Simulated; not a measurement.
# Nb2P2S2In2Te2, a composed functional: a self-consistent calculation at fixed positions

Program: an electronic-structure code (development build), plane waves with its own PAW datasets. The cell is a stack of two films. It was generated, and needn't be a real material.

## Input

Lengths are in Å, energies in eV and positions fractional. Keys for the starting density, mixing and convergence are left out.

```yaml
crystal:
  lattice:
    - [3.516584, -0.053936, 0.116297]
    - [0.063785, -4.200496, 0.075216]
    - [0.446449, -0.24416, 14.32007]
  atoms:
    - { symbol: Nb, position: [0.100632, 0.589672, 0.069758] }
    - { symbol: Nb, position: [0.617112, 0.033957, 0.309361] }
    - { symbol: P, position: [0.05813, 0.801237, 0.425588] }
    - { symbol: P, position: [0.089959, 0.233312, 0.426507] }
    - { symbol: S, position: [0.004988, 0.088396, 0.15535] }
    - { symbol: S, position: [0.624182, 0.53179, 0.213827] }
    - { symbol: In, position: [0.012859, 0.15052, 0.581257] }
    - { symbol: In, position: [0.105588, 0.103435, 0.824238] }
    - { symbol: Te, position: [0.604602, 0.666248, 0.702264] }
    - { symbol: Te, position: [0.57874, 0.646348, 0.938237] }
kpoints:
  mp_grid: { grid: [5, 4, 2], shift: [0.5, 0.5, 0.0] }
magnetization:
  spin_polarized: false
scf:
  occupations: { method: methfessel_paxton, width: 0.1284 }
  lower_state_search: "off"
hamiltonian:
  pseudopotentials: { kind: paw }
  xc: { exchange: r2scan, correlation: pbesol }
basis:
  ecutwfc: 500
```

## Result

- Free energy: -37730.6387 eV per cell, -3773.0639 eV per atom (its zero depends on the PAW datasets)
- Energy extrapolated to zero smearing: -37730.6366 eV per cell
- Valence electrons: 106
- k-points at the start of the run: 20
- Spin: not polarised

Electrons near each atom are the smooth valence density's integral over a sphere (radii in Å: Nb 1.40, P 1.39, S 1.32, In 1.40, Te 1.40). The spheres may overlap, only waves up to 11 Å⁻¹ are summed, and the values aren't ionic charges.

| Atom | Electrons |
|---|---|
| Nb 1 | 11.48 |
| Nb 2 | 11.39 |
| P 3 | 5.37 |
| P 4 | 5.59 |
| S 5 | 5.61 |
| S 6 | 5.58 |
| In 7 | 11.58 |
| In 8 | 11.39 |
| Te 9 | 14.15 |
| Te 10 | 14.45 |

Long-wave Fourier components of the smooth valence density, as its integral over the cell times exp(-iG·r), in electrons:

| h k l | d, Å | Re | Im |
|---|---|---|---|
| 0 0 1 | 14.291 | 7.25 | 6.41 |
| 0 0 2 | 7.146 | -5.15 | -0.01 |
| 0 0 3 | 4.764 | 7.66 | 2.72 |
| 0 1 0 | 4.197 | 1.84 | 7.84 |
| 0 1 1 | 4.064 | -21.4 | 10.4 |
| 0 1 -1 | 3.991 | -11.0 | 17.0 |
| 0 1 2 | 3.673 | -8.64 | 12.0 |
| 0 0 4 | 3.573 | -4.94 | -1.16 |
| 0 1 -2 | 3.567 | -9.84 | -8.01 |
| 1 0 0 | 3.510 | 3.16 | 6.35 |
| 1 0 1 | 3.460 | -4.14 | -3.77 |
| 1 0 -1 | 3.360 | -6.02 | -1.71 |
| 1 0 2 | 3.233 | 10.6 | -18.8 |
| 0 1 3 | 3.203 | -1.53 | 22.0 |

This state isn't known to be the ground state.
